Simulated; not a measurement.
# SnNCdPd, r2SCAN: a self-consistent calculation at fixed positions

Program: an electronic-structure code (development build), plane waves with its own PAW datasets. The cell is a known structure type with other elements put in, then strained and with its atoms displaced. It was generated, and needn't be a real material.

## Input

Lengths are in Å, energies in eV and positions fractional. Keys for the starting density, mixing and convergence are left out.

```yaml
crystal:
  lattice:
    - [0.018131, 3.296808, 3.275193]
    - [3.292796, 0.009415, 3.283909]
    - [3.290662, 3.303388, 0.01155]
  atoms:
    - { symbol: Sn, position: [0.003914, 0.001631, 0.996673] }
    - { symbol: "N", position: [0.770807, 0.772043, 0.718563] }
    - { symbol: Cd, position: [0.517336, 0.492319, 0.497883] }
    - { symbol: Pd, position: [0.247386, 0.216305, 0.303475] }
kpoints:
  mp_grid: { grid: [5, 5, 5], shift: [0.5, 0.5, 0.0] }
magnetization:
  spin_polarized: false
scf:
  occupations: { method: fermi_dirac }
  lower_state_search: "off"
hamiltonian:
  pseudopotentials: { kind: paw }
  xc: r2scan
basis:
  ecutwfc: 500
```

## Result

- Free energy: -21674.2293 eV per cell, -5418.5573 eV per atom (its zero depends on the PAW datasets)
- Energy extrapolated to zero smearing: -21674.1803 eV per cell
- Valence electrons: 57
- k-points at the start of the run: 63
- Spin: not polarised

Electrons near each atom are the smooth valence density's integral over a sphere (radii in Å: Sn 1.40, N 1.02, Cd 1.40, Pd 1.40). The spheres may overlap, only waves up to 11 Å⁻¹ are summed, and the values aren't ionic charges.

| Atom | Electrons |
|---|---|
| Sn 1 | 12.12 |
| N 2 | 4.35 |
| Cd 3 | 18.65 |
| Pd 4 | 17.35 |

Long-wave Fourier components of the smooth valence density, as its integral over the cell times exp(-iG·r), in electrons:

| h k l | d, Å | Re | Im |
|---|---|---|---|
| 1 1 1 | 3.807 | -4.48 | 10.2 |
| 0 1 0 | 3.792 | -2.26 | -10.2 |
| 0 0 1 | 3.789 | -11.0 | -8.98 |
| 1 0 0 | 3.779 | -4.86 | -8.25 |
| 1 0 1 | 3.295 | 7.40 | 2.33 |
| 0 1 1 | 3.283 | 6.88 | 2.32 |
| 1 1 0 | 3.274 | 7.20 | -3.05 |
| 1 1 2 | 2.331 | 28.0 | -3.93 |
| 1 2 1 | 2.325 | 28.7 | 0.28 |
| 2 1 1 | 2.324 | 28.6 | -3.28 |
| 0 1 -1 | 2.321 | 27.3 | 4.09 |
| 1 -1 0 | 2.320 | 28.4 | -3.54 |
| 1 0 -1 | 2.311 | 27.8 | 0.71 |
| 2 1 2 | 1.990 | -7.01 | -3.56 |

This state isn't known to be the ground state.
